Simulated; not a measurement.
# Pt6Zn2, r2SCAN0: a self-consistent calculation at fixed positions

Program: an electronic-structure code (development build), plane waves with its own PAW datasets. The cell is a known structure type with other elements put in, at an estimated volume. It was generated, and needn't be a real material.

## Input

Lengths are in Å, energies in eV and positions fractional. Keys for the starting density, mixing and convergence are left out.

```yaml
crystal:
  lattice:
    - [0.0, 0.0, 5.858594]
    - [4.815679, -3.385048, 2.929297]
    - [4.815679, 3.385048, -2.929297]
  atoms:
    - { symbol: Pt, position: [0.0, 0.5, 0.5] }
    - { symbol: Pt, position: [0.5, 0.0, 0.5] }
    - { symbol: Pt, position: [0.0, 0.0, 0.5] }
    - { symbol: Pt, position: [0.5, 0.5, 0.0] }
    - { symbol: Pt, position: [0.0, 0.5, 0.0] }
    - { symbol: Zn, position: [0.5, 0.0, 0.0] }
    - { symbol: Zn, position: [0.0, 0.0, 0.0] }
    - { symbol: Pt, position: [0.5, 0.5, 0.5] }
kpoints:
  mp_grid: { grid: [3, 2, 2], shift: [0, 0, 0] }
magnetization:
  spin_polarized: false
scf:
  occupations: { method: fermi_dirac }
hamiltonian:
  pseudopotentials: { kind: paw }
  xc: r2scan0
basis:
  ecutwfc: 500
```

## Result

The hybrid ran on the mesh above. Its free energy and density were then corrected to a 4×3×3 mesh, by adding the change that an r2SCAN run showed between the two meshes.

- Free energy: -81838.1461 eV per cell, -10229.7683 eV per atom (its zero depends on the PAW datasets)
- Valence electrons: 132
- k-points at the start of the run: 6
- Spin: not polarised

Electrons near each atom are the smooth valence density's integral over a sphere (radii in Å: Pt 1.40, Zn 1.40). The spheres may overlap, only waves up to 11 Å⁻¹ are summed, and the values aren't ionic charges.

| Atom | Electrons |
|---|---|
| Pt 1 | 16.56 |
| Pt 2 | 16.58 |
| Pt 3 | 16.58 |
| Pt 4 | 16.58 |
| Pt 5 | 16.58 |
| Zn 6 | 10.66 |
| Zn 7 | 10.66 |
| Pt 8 | 16.56 |

Long-wave Fourier components of the smooth valence density, as its integral over the cell times exp(-iG·r), in electrons:

| h k l | d, Å | Re | Im |
|---|---|---|---|
| 0 0 1 | 5.539 | -9.83 | 0.00 |
| 0 1 0 | 5.539 | -9.83 | 0.00 |
| 0 1 1 | 4.816 | -9.15 | 0.00 |
| 0 1 -1 | 3.385 | -6.34 | 0.00 |
| 2 1 -1 | 2.929 | -4.66 | 0.00 |
| 0 1 2 | 2.901 | -4.72 | 0.00 |
| 0 2 1 | 2.901 | -4.72 | 0.00 |
| 0 0 2 | 2.769 | 76.1 | 0.00 |
| 0 2 0 | 2.769 | 76.1 | 0.00 |
| 2 0 -1 | 2.589 | -3.23 | 0.00 |
| 2 1 0 | 2.589 | -3.23 | 0.00 |
| 2 1 -2 | 2.589 | -3.28 | 0.00 |
| 2 2 -1 | 2.589 | -3.28 | 0.00 |
| 2 0 -2 | 2.503 | 68.7 | 0.00 |

This state isn't known to be the ground state.
